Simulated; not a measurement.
# Li2Tb2Er2, PBE: a self-consistent calculation at fixed positions

Program: an electronic-structure code (development build), plane waves with its own PAW datasets. The cell is a known structure type with other elements put in, at an estimated volume. It was generated, and needn't be a real material.

## Input

Lengths are in Å, energies in eV and positions fractional. Keys for the starting density, mixing and convergence are left out.

```yaml
crystal:
  lattice:
    - [2.65512974, 7.96538923, -5.58940072]
    - [5.31025949, 0.0, 0.0]
    - [-2.65512974, 2.65512974, 5.58940072]
  atoms:
    - { symbol: Li, position: [0.0, 0.0, 0.0], spin: 0.0 }
    - { symbol: Li, position: [0.5, 0.0, 0.5], spin: 0.0 }
    - { symbol: Tb, position: [0.375, 0.75, 0.875], spin: 6.0 }
    - { symbol: Tb, position: [0.875, 0.75, 0.375], spin: -6.0 }
    - { symbol: Er, position: [0.25, 0.5, 0.25], spin: 3.0 }
    - { symbol: Er, position: [0.75, 0.5, 0.75], spin: -3.0 }
kpoints:
  mp_grid: { grid: [2, 4, 3], shift: [0.5, 0.5, 0.0] }
magnetization:
  spin_polarized: true
scf:
  occupations: { method: fermi_dirac }
hamiltonian:
  pseudopotentials: { kind: paw }
  xc: pbe
basis:
  ecutwfc: 420
```

## Result

- Free energy: -44467.0344 eV per cell, -7411.1724 eV per atom (its zero depends on the PAW datasets)
- Energy extrapolated to zero smearing: -44466.5334 eV per cell
- Valence electrons: 88
- k-points at the start of the run: 12
- Spin: collinear
- Total spin moment of the cell: about 0.0 μB

Electrons near each atom are the smooth valence density's integral over a sphere (radii in Å: Li 1.40, Tb 1.40, Er 1.40). The spheres may overlap, only waves up to 11 Å⁻¹ are summed, and the values aren't ionic charges. The spin moments are the program's own, from other spheres that don't overlap.

| Atom | Electrons | Spin moment, μB |
|---|---|---|
| Li 1 | 2.37 | -0.02 |
| Li 2 | 2.37 | 0.02 |
| Tb 3 | 16.62 | 5.76 |
| Tb 4 | 16.62 | -5.76 |
| Er 5 | 19.79 | 2.40 |
| Er 6 | 19.79 | -2.40 |

Long-wave Fourier components of the smooth valence density, as its integral over the cell times exp(-iG·r), in electrons:

| h k l | d, Å | Re | Im |
|---|---|---|---|
| 1 0 -1 | 5.589 | 11.0 | -0.01 |
| 0 1 0 | 4.797 | -31.4 | 29.8 |
| 1 1 -1 | 4.797 | -31.4 | -29.8 |
| 2 0 0 | 4.797 | -31.4 | 29.8 |
| 1 0 1 | 4.797 | -31.4 | -29.8 |
| 2 1 0 | 3.755 | 9.86 | -0.01 |
| 1 -1 1 | 3.755 | 9.86 | 0.00 |
| 2 -1 0 | 3.117 | 57.1 | -0.01 |
| 3 1 -1 | 3.117 | 57.1 | -0.01 |
| 0 1 -2 | 3.117 | 57.1 | 0.00 |
| 1 1 1 | 3.117 | 57.1 | 0.00 |
| 1 -1 -1 | 3.050 | -25.8 | 23.2 |
| 2 1 -2 | 3.050 | -25.8 | 23.2 |
| 3 0 -1 | 3.050 | -25.8 | -23.3 |

This state isn't known to be the ground state. An open f shell has many self-consistent states, and a run often ends in a higher one.
